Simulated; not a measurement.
# Fe3Si, a composed functional: a self-consistent calculation at fixed positions

Program: an electronic-structure code (development build), plane waves with its own PAW datasets. The cell is strained, with displaced atoms. It was generated, and needn't be a real material.

## Input

Lengths are in Å, energies in eV and positions fractional. Keys for the starting density, mixing and convergence are left out.

```yaml
crystal:
  lattice:
    - [0.077609, 2.851439, 2.800136]
    - [2.855622, 0.033082, 2.844663]
    - [2.847029, 2.887373, 0.041675]
  atoms:
    - { symbol: Fe, position: [0.460112, 0.523624, 0.496838] }
    - { symbol: Fe, position: [0.209348, 0.264357, 0.264607] }
    - { symbol: Fe, position: [0.704089, 0.74482, 0.795727] }
    - { symbol: Si, position: [0.033511, 0.050818, 0.941446] }
kpoints:
  mp_grid: { grid: [4, 3, 3], shift: [0, 0, 0] }
magnetization:
  spin_polarized: false
scf:
  occupations: { method: gaussian, width: 0.0212 }
hamiltonian:
  pseudopotentials: { kind: paw }
  xc:
    exchange: pbe
    correlation: pbe
    exx: [{ coeff: 0.334, omega: 0.969 }, { coeff: 0.119 }]
basis:
  ecutwfc: 420
```

## Result

The hybrid ran on the mesh above. Its free energy and density were then corrected to a 6×6×6 mesh, by adding the change that a PBE run showed between the two meshes.

- Free energy: -14069.1554 eV per cell, -3517.2889 eV per atom (its zero depends on the PAW datasets)
- Valence electrons: 52
- k-points at the start of the run: 19
- Spin: not polarised

Electrons near each atom are the smooth valence density's integral over a sphere (radii in Å: Fe 1.40, Si 1.40). The spheres may overlap, only waves up to 11 Å⁻¹ are summed, and the values aren't ionic charges.

| Atom | Electrons |
|---|---|
| Fe 1 | 16.12 |
| Fe 2 | 16.23 |
| Fe 3 | 16.32 |
| Si 4 | 4.01 |

Long-wave Fourier components of the smooth valence density, as its integral over the cell times exp(-iG·r), in electrons:

| h k l | d, Å | Re | Im |
|---|---|---|---|
| 1 1 1 | 3.317 | -11.1 | -1.74 |
| 0 1 0 | 3.267 | -12.1 | 1.39 |
| 0 0 1 | 3.252 | -8.41 | -0.18 |
| 1 0 0 | 3.197 | -10.6 | -3.34 |
| 1 0 1 | 2.852 | -10.5 | 1.31 |
| 0 1 1 | 2.811 | -9.75 | 3.45 |
| 1 1 0 | 2.801 | -9.65 | -4.70 |
| 1 1 2 | 2.027 | 25.1 | -1.06 |
| 1 2 1 | 2.015 | 25.2 | 0.18 |
| 0 1 -1 | 2.000 | 24.5 | 1.22 |
| 2 1 1 | 1.997 | 23.5 | 8.36 |
| 1 -1 0 | 1.978 | 23.3 | 8.08 |
| 1 0 -1 | 1.954 | 22.3 | 9.07 |
| 2 1 2 | 1.731 | -5.36 | -2.56 |

This state isn't known to be the ground state.
